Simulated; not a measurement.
# In4Tm6, PBE +U: a self-consistent calculation at fixed positions

Program: an electronic-structure code (development build), plane waves with its own PAW datasets. The cell is a known structure type with other elements put in, at an estimated volume. It was generated, and needn't be a real material.

## Input

Lengths are in Å, energies in eV and positions fractional. Keys for the starting density, mixing and convergence are left out.

```yaml
crystal:
  lattice:
    - [3.30366295, 5.72210982, 0.0]
    - [-3.30366295, 5.72210982, 0.0]
    - [0.0, -3.81473988, 5.82421183]
  atoms:
    - { symbol: In, position: [0.35731, 0.35731, 0.07193] }
    - { symbol: In, position: [0.14269, 0.14269, 0.42807] }
    - { symbol: In, position: [0.64269, 0.64269, 0.92807] }
    - { symbol: In, position: [0.85731, 0.85731, 0.57193] }
    - { symbol: Tm, position: [0.548, 0.952, 0.75], spin: 2.0 }
    - { symbol: Tm, position: [0.25, 0.548, 0.75], spin: 2.0 }
    - { symbol: Tm, position: [0.952, 0.25, 0.75], spin: 2.0 }
    - { symbol: Tm, position: [0.452, 0.048, 0.25], spin: 2.0 }
    - { symbol: Tm, position: [0.75, 0.452, 0.25], spin: 2.0 }
    - { symbol: Tm, position: [0.048, 0.75, 0.25], spin: 2.0 }
kpoints:
  mp_grid: { grid: [4, 4, 3], shift: [0.0, 0.0, 0.0] }
magnetization:
  spin_polarized: true
scf:
  occupations: { method: fermi_dirac }
hamiltonian:
  pseudopotentials: { kind: paw }
  xc: pbe
  hubbard:
    projectors: all-electron-ortho-atomic
    sites: [{ species: Tm, l: f, u_eff: 4.28 }]
basis:
  ecutwfc: 420
```

## Result

- Free energy: -99842.7748 eV per cell, -9984.2775 eV per atom (its zero depends on the PAW datasets)
- Energy extrapolated to zero smearing: -99842.5861 eV per cell
- Valence electrons: 190
- k-points at the start of the run: 26 (the crystal's symmetry wasn't imposed)
- Spin: collinear
- Total spin moment of the cell: about 6.9 μB

Electrons near each atom are the smooth valence density's integral over a sphere (radii in Å: In 1.40, Tm 1.40). The spheres may overlap, only waves up to 11 Å⁻¹ are summed, and the values aren't ionic charges. The spin moments are the program's own, from other spheres that don't overlap.

| Atom | Electrons | Spin moment, μB |
|---|---|---|
| In 1 | 12.18 | 0.01 |
| In 2 | 12.18 | 0.01 |
| In 3 | 12.18 | 0.01 |
| In 4 | 12.18 | 0.01 |
| Tm 5 | 21.32 | 1.09 |
| Tm 6 | 21.32 | 1.10 |
| Tm 7 | 21.32 | 1.10 |
| Tm 8 | 21.32 | 1.09 |
| Tm 9 | 21.32 | 1.10 |
| Tm 10 | 21.32 | 1.10 |

Long-wave Fourier components of the smooth valence density, as its integral over the cell times exp(-iG·r), in electrons:

| h k l | d, Å | Re | Im |
|---|---|---|---|
| 0 1 -1 | 4.787 | -24.8 | 0.00 |
| 1 0 -1 | 4.787 | -24.8 | 0.00 |
| 1 1 0 | 4.787 | -24.8 | 0.00 |
| 0 1 1 | 3.472 | -17.0 | 0.00 |
| 1 0 1 | 3.472 | -17.0 | 0.00 |
| 1 1 -2 | 3.472 | -17.0 | 0.00 |
| 1 -1 0 | 3.304 | -14.4 | 0.00 |
| 1 2 -1 | 3.304 | -14.4 | 0.00 |
| 2 1 -1 | 3.304 | -14.4 | 0.00 |
| 0 0 2 | 2.912 | -75.3 | 0.00 |
| 1 -1 1 | 2.874 | -76.4 | 0.00 |
| 1 -1 -1 | 2.874 | 76.4 | 0.00 |
| 1 2 0 | 2.874 | -76.4 | 0.00 |
| 1 2 -2 | 2.874 | 76.4 | 0.00 |

This state isn't known to be the ground state. An open f shell has many self-consistent states, and a run often ends in a higher one.
